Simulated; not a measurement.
# Au12Ho2, r2SCAN: a self-consistent calculation at fixed positions

Program: an electronic-structure code (development build), plane waves with its own PAW datasets. The cell is a known structure type with other elements put in, at an estimated volume. It was generated, and needn't be a real material.

## Input

Lengths are in Å, energies in eV and positions fractional. Keys for the starting density, mixing and convergence are left out.

```yaml
crystal:
  lattice:
    - [3.81533647, 3.80550883, 0.0]
    - [3.81533647, -3.80550883, 0.0]
    - [1.59473685, 0.0, -8.77526365]
  atoms:
    - { symbol: Au, position: [0.8433, 0.9599, 0.6351] }
    - { symbol: Au, position: [0.0401, 0.1567, 0.8649] }
    - { symbol: Au, position: [0.1567, 0.0401, 0.3649] }
    - { symbol: Au, position: [0.9599, 0.8433, 0.1351] }
    - { symbol: Au, position: [0.5421, 0.1649, 0.8725] }
    - { symbol: Au, position: [0.8351, 0.4579, 0.6275] }
    - { symbol: Au, position: [0.4579, 0.8351, 0.1275] }
    - { symbol: Au, position: [0.1649, 0.5421, 0.3725] }
    - { symbol: Ho, position: [0.3148, 0.6852, 0.75] }
    - { symbol: Ho, position: [0.6852, 0.3148, 0.25] }
    - { symbol: Au, position: [0.3821, 0.2213, 0.5814] }
    - { symbol: Au, position: [0.7787, 0.6179, 0.9186] }
    - { symbol: Au, position: [0.6179, 0.7787, 0.4186] }
    - { symbol: Au, position: [0.2213, 0.3821, 0.0814] }
kpoints:
  mp_grid: { grid: [4, 4, 2], shift: [0.0, 0.0, 0.0] }
magnetization:
  spin_polarized: false
scf:
  occupations: { method: methfessel_paxton, width: 0.0803 }
  lower_state_search: standard
hamiltonian:
  pseudopotentials: { kind: paw }
  xc: r2scan
basis:
  ecutwfc: 500
```

## Result

- Free energy: -180622.8936 eV per cell, -12901.6353 eV per atom (its zero depends on the PAW datasets)
- Energy extrapolated to zero smearing: -180622.8748 eV per cell
- Valence electrons: 270
- k-points at the start of the run: 14
- Spin: not polarised

Electrons near each atom are the smooth valence density's integral over a sphere (radii in Å: Au 1.40, Ho 1.40). The spheres may overlap, only waves up to 11 Å⁻¹ are summed, and the values aren't ionic charges.

| Atom | Electrons |
|---|---|
| Au 1 | 18.04 |
| Au 2 | 18.04 |
| Au 3 | 18.04 |
| Au 4 | 18.04 |
| Au 5 | 18.03 |
| Au 6 | 18.03 |
| Au 7 | 18.03 |
| Au 8 | 18.03 |
| Ho 9 | 18.88 |
| Ho 10 | 18.88 |
| Au 11 | 17.97 |
| Au 12 | 17.97 |
| Au 13 | 17.97 |
| Au 14 | 17.97 |

Long-wave Fourier components of the smooth valence density, as its integral over the cell times exp(-iG·r), in electrons:

| h k l | d, Å | Re | Im |
|---|---|---|---|
| 0 1 0 | 5.345 | 2.33 | 0.00 |
| 1 0 0 | 5.345 | 2.33 | 0.00 |
| 0 1 1 | 4.847 | 10.5 | 0.00 |
| 1 0 1 | 4.847 | -10.5 | 0.00 |
| 0 0 2 | 4.388 | -11.3 | 0.00 |
| 0 1 -1 | 4.327 | -12.7 | 0.00 |
| 1 0 -1 | 4.327 | 12.7 | 0.00 |
| 1 -1 0 | 3.805 | 9.88 | 0.00 |
| 1 1 0 | 3.754 | -9.90 | 0.00 |
| 0 1 2 | 3.625 | 6.26 | 0.00 |
| 1 0 2 | 3.625 | 6.26 | 0.00 |
| 1 -1 1 | 3.491 | 0.34 | 0.00 |
| 1 -1 -1 | 3.491 | -0.34 | 0.00 |
| 0 1 -2 | 3.198 | -6.85 | 0.00 |

This state isn't known to be the ground state.
